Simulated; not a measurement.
# Ti4Ir2B4, r2SCAN0: a self-consistent calculation at fixed positions

Program: an electronic-structure code (development build), plane waves with its own PAW datasets. The cell is a known structure type with other elements put in, then strained and with its atoms displaced. It was generated, and needn't be a real material.

## Input

Lengths are in Å, energies in eV and positions fractional. Keys for the starting density, mixing and convergence are left out.

```yaml
crystal:
  lattice:
    - [5.948896, 0.001182, -0.001179]
    - [0.001182, 5.945311, 0.0016]
    - [-0.000638, 0.000865, 3.215232]
  atoms:
    - { symbol: Ti, position: [0.194985, 0.678191, 0.535035] }
    - { symbol: Ti, position: [0.296584, 0.183498, 0.50278] }
    - { symbol: Ti, position: [0.824005, 0.286818, 0.521237] }
    - { symbol: Ti, position: [0.679296, 0.823524, 0.467985] }
    - { symbol: Ir, position: [0.018455, 0.998882, 0.995268] }
    - { symbol: Ir, position: [0.492546, 0.497034, 0.001344] }
    - { symbol: B, position: [0.38246, 0.895205, 0.997242] }
    - { symbol: B, position: [0.100205, 0.409587, 0.019799] }
    - { symbol: B, position: [0.586234, 0.103931, 0.996704] }
    - { symbol: B, position: [0.893641, 0.613215, 0.057626] }
kpoints:
  mp_grid: { grid: [2, 2, 4], shift: [0, 0, 0] }
magnetization:
  spin_polarized: false
scf:
  occupations: { method: fermi_dirac, width: 0.0115 }
hamiltonian:
  pseudopotentials: { kind: paw }
  xc: r2scan0
basis:
  ecutwfc: 500
```

## Result

The hybrid ran on the mesh above. Its free energy and density were then corrected to a 3×3×6 mesh, by adding the change that an r2SCAN run showed between the two meshes.

- Free energy: -34536.4893 eV per cell, -3453.6489 eV per atom (its zero depends on the PAW datasets)
- Valence electrons: 94
- k-points at the start of the run: 12
- Spin: not polarised

Electrons near each atom are the smooth valence density's integral over a sphere (radii in Å: Ti 1.40, Ir 1.40, B 1.15). The spheres may overlap, only waves up to 11 Å⁻¹ are summed, and the values aren't ionic charges.

| Atom | Electrons |
|---|---|
| Ti 1 | 11.31 |
| Ti 2 | 11.31 |
| Ti 3 | 11.13 |
| Ti 4 | 11.16 |
| Ir 5 | 16.38 |
| Ir 6 | 16.23 |
| B 7 | 3.17 |
| B 8 | 3.11 |
| B 9 | 3.05 |
| B 10 | 3.02 |

Long-wave Fourier components of the smooth valence density, as its integral over the cell times exp(-iG·r), in electrons:

| h k l | d, Å | Re | Im |
|---|---|---|---|
| 1 0 0 | 5.949 | 0.61 | -3.78 |
| 0 1 0 | 5.945 | 1.89 | -0.83 |
| 1 1 0 | 4.206 | 15.5 | -0.75 |
| 1 -1 0 | 4.204 | 14.9 | 2.59 |
| 0 0 1 | 3.215 | -3.06 | 0.83 |
| 2 0 0 | 2.974 | 0.71 | -1.63 |
| 0 2 0 | 2.973 | 1.33 | -1.69 |
| 1 0 -1 | 2.829 | -2.81 | -2.32 |
| 0 1 1 | 2.829 | -0.15 | 0.30 |
| 1 0 1 | 2.828 | 1.63 | 0.29 |
| 0 1 -1 | 2.828 | -2.37 | 1.39 |
| 2 1 0 | 2.660 | 12.8 | -2.69 |
| 2 -1 0 | 2.660 | -15.1 | -3.03 |
| 1 2 0 | 2.660 | -15.0 | -3.85 |

This state isn't known to be the ground state.
